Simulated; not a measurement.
# S6Ba2Te2Er2, r2SCAN: a self-consistent calculation at fixed positions

Program: an electronic-structure code (development build), plane waves with its own PAW datasets. The cell is a known structure type with other elements put in, then strained and with its atoms displaced. It was generated, and needn't be a real material.

## Input

Lengths are in Å, energies in eV and positions fractional. Keys for the starting density, mixing and convergence are left out.

```yaml
crystal:
  lattice:
    - [0.055959, 4.026516, -0.04148]
    - [8.874451, -1.892391, -0.216546]
    - [2.226275, 0.112744, -8.709414]
  atoms:
    - { symbol: S, position: [0.593514, 0.011474, 0.470816] }
    - { symbol: S, position: [0.610941, 0.328554, 0.696412] }
    - { symbol: S, position: [0.307353, 0.652915, 0.308333] }
    - { symbol: S, position: [0.98181, 0.95794, 0.993967] }
    - { symbol: S, position: [0.363869, 0.676015, 0.838729] }
    - { symbol: S, position: [0.706114, 0.351033, 0.122] }
    - { symbol: Ba, position: [0.171947, 0.258729, 0.434149] }
    - { symbol: Ba, position: [0.846159, 0.719422, 0.559636] }
    - { symbol: Te, position: [0.501908, 0.023379, 0.773308] }
    - { symbol: Te, position: [0.522105, 0.983601, 0.206018] }
    - { symbol: Er, position: [0.130716, 0.324983, 0.916126] }
    - { symbol: Er, position: [0.792374, 0.670783, 0.090819] }
kpoints:
  mp_grid: { grid: [5, 2, 2], shift: [0.0, 0.5, 0.0] }
magnetization:
  spin_polarized: false
scf:
  occupations: { method: fermi_dirac, width: 0.0348 }
  lower_state_search: standard
hamiltonian:
  pseudopotentials: { kind: paw }
  xc: r2scan
basis:
  ecutwfc: 500
```

## Result

- Free energy: -55563.2758 eV per cell, -4630.2730 eV per atom (its zero depends on the PAW datasets)
- Energy extrapolated to zero smearing: -55563.1724 eV per cell
- Valence electrons: 132
- k-points at the start of the run: 10
- Spin: not polarised

Electrons near each atom are the smooth valence density's integral over a sphere (radii in Å: S 1.32, Ba 1.40, Te 1.40, Er 1.40). The spheres may overlap, only waves up to 11 Å⁻¹ are summed, and the values aren't ionic charges.

| Atom | Electrons |
|---|---|
| S 1 | 5.48 |
| S 2 | 5.38 |
| S 3 | 5.37 |
| S 4 | 5.41 |
| S 5 | 5.32 |
| S 6 | 5.39 |
| Ba 7 | 7.39 |
| Ba 8 | 7.37 |
| Te 9 | 14.01 |
| Te 10 | 14.03 |
| Er 11 | 19.93 |
| Er 12 | 20.01 |

Long-wave Fourier components of the smooth valence density, as its integral over the cell times exp(-iG·r), in electrons:

| h k l | d, Å | Re | Im |
|---|---|---|---|
| 0 0 1 | 8.646 | 28.8 | -0.58 |
| 0 1 0 | 8.565 | 7.34 | 0.19 |
| 0 1 1 | 7.136 | 7.27 | 1.08 |
| 0 1 -1 | 5.393 | -26.1 | 0.17 |
| 0 1 2 | 4.369 | 7.22 | -0.62 |
| 0 2 1 | 4.337 | -13.1 | 3.20 |
| 0 0 2 | 4.323 | 2.06 | -1.70 |
| 0 2 0 | 4.282 | -7.07 | -1.38 |
| 1 0 0 | 3.937 | -8.59 | 7.53 |
| 1 -1 0 | 3.900 | -2.62 | 5.54 |
| 1 0 1 | 3.698 | 22.5 | 4.53 |
| 1 -1 -1 | 3.614 | 14.7 | 4.76 |
| 0 2 2 | 3.568 | -36.9 | 1.53 |
| 1 -1 1 | 3.498 | 2.56 | 0.47 |

This state isn't known to be the ground state.
